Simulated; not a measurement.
# Pr2Se6Yb2, PBE: a self-consistent calculation at fixed positions

Program: an electronic-structure code (development build), plane waves with its own PAW datasets. The cell is a slab in vacuum. It was generated, and needn't be a real material.

## Input

Lengths are in Å, energies in eV and positions fractional. Keys for the starting density, mixing and convergence are left out.

```yaml
crystal:
  lattice:
    - [4.104296, 0.0, 0.0]
    - [2.022144, 6.696847, 0.0]
    - [0.0, 0.0, 21.259126]
  atoms:
    - { symbol: Pr, position: [0.767249, 0.472984, 0.201487] }
    - { symbol: Pr, position: [0.208382, 0.477715, 0.421015] }
    - { symbol: Se, position: [0.399028, 0.268973, 0.282312] }
    - { symbol: Se, position: [0.572888, 0.720623, 0.041524] }
    - { symbol: Se, position: [0.57964, 0.693398, 0.340162] }
    - { symbol: Se, position: [0.336798, 0.278754, 0.105165] }
    - { symbol: Yb, position: [0.97851, 0.973485, 0.30346] }
    - { symbol: Yb, position: [0.967142, 0.010682, 0.072452] }
    - { symbol: Se, position: [0.03716, 0.811178, 0.19886] }
    - { symbol: Se, position: [0.810259, 0.15656, 0.426788] }
kpoints:
  mp_grid: { grid: [5, 3, 1], shift: [0.5, 0.0, 0.0] }
magnetization:
  spin_polarized: false
scf:
  occupations: { method: fermi_dirac }
  lower_state_search: "off"
hamiltonian:
  pseudopotentials: { kind: paw }
  xc: pbe
basis:
  ecutwfc: 420
```

## Result

- Free energy: -74286.2416 eV per cell, -7428.6242 eV per atom (its zero depends on the PAW datasets)
- Energy extrapolated to zero smearing: -74285.6015 eV per cell
- Valence electrons: 170
- k-points at the start of the run: 8
- Spin: not polarised

Electrons near each atom are the smooth valence density's integral over a sphere (radii in Å: Pr 1.40, Se 1.40, Yb 1.40). The spheres may overlap, only waves up to 11 Å⁻¹ are summed, and the values aren't ionic charges.

| Atom | Electrons |
|---|---|
| Pr 1 | 10.29 |
| Pr 2 | 10.35 |
| Se 3 | 15.09 |
| Se 4 | 14.84 |
| Se 5 | 15.07 |
| Se 6 | 15.01 |
| Yb 7 | 22.15 |
| Yb 8 | 21.94 |
| Se 9 | 15.16 |
| Se 10 | 14.99 |

Long-wave Fourier components of the smooth valence density, as its integral over the cell times exp(-iG·r), in electrons:

| h k l | d, Å | Re | Im |
|---|---|---|---|
| 0 0 1 | 21.259 | 13.2 | -116 |
| 0 0 2 | 10.630 | -13.8 | -0.16 |
| 0 0 3 | 7.086 | 26.5 | -34.0 |
| 0 1 0 | 6.697 | 23.9 | -0.56 |
| 0 1 1 | 6.387 | 10.9 | -3.55 |
| 0 1 -1 | 6.387 | 10.7 | 27.3 |
| 0 1 2 | 5.666 | 1.79 | -9.43 |
| 0 1 -2 | 5.666 | -0.63 | -0.17 |
| 0 0 4 | 5.315 | -5.65 | -35.3 |
| 0 1 3 | 4.867 | 4.10 | 8.88 |
| 0 1 -3 | 4.867 | 28.2 | 22.5 |
| 0 0 5 | 4.252 | -19.8 | -32.2 |
| 0 1 4 | 4.163 | 10.2 | -24.0 |
| 0 1 -4 | 4.163 | -5.71 | 40.4 |

This state isn't known to be the ground state.
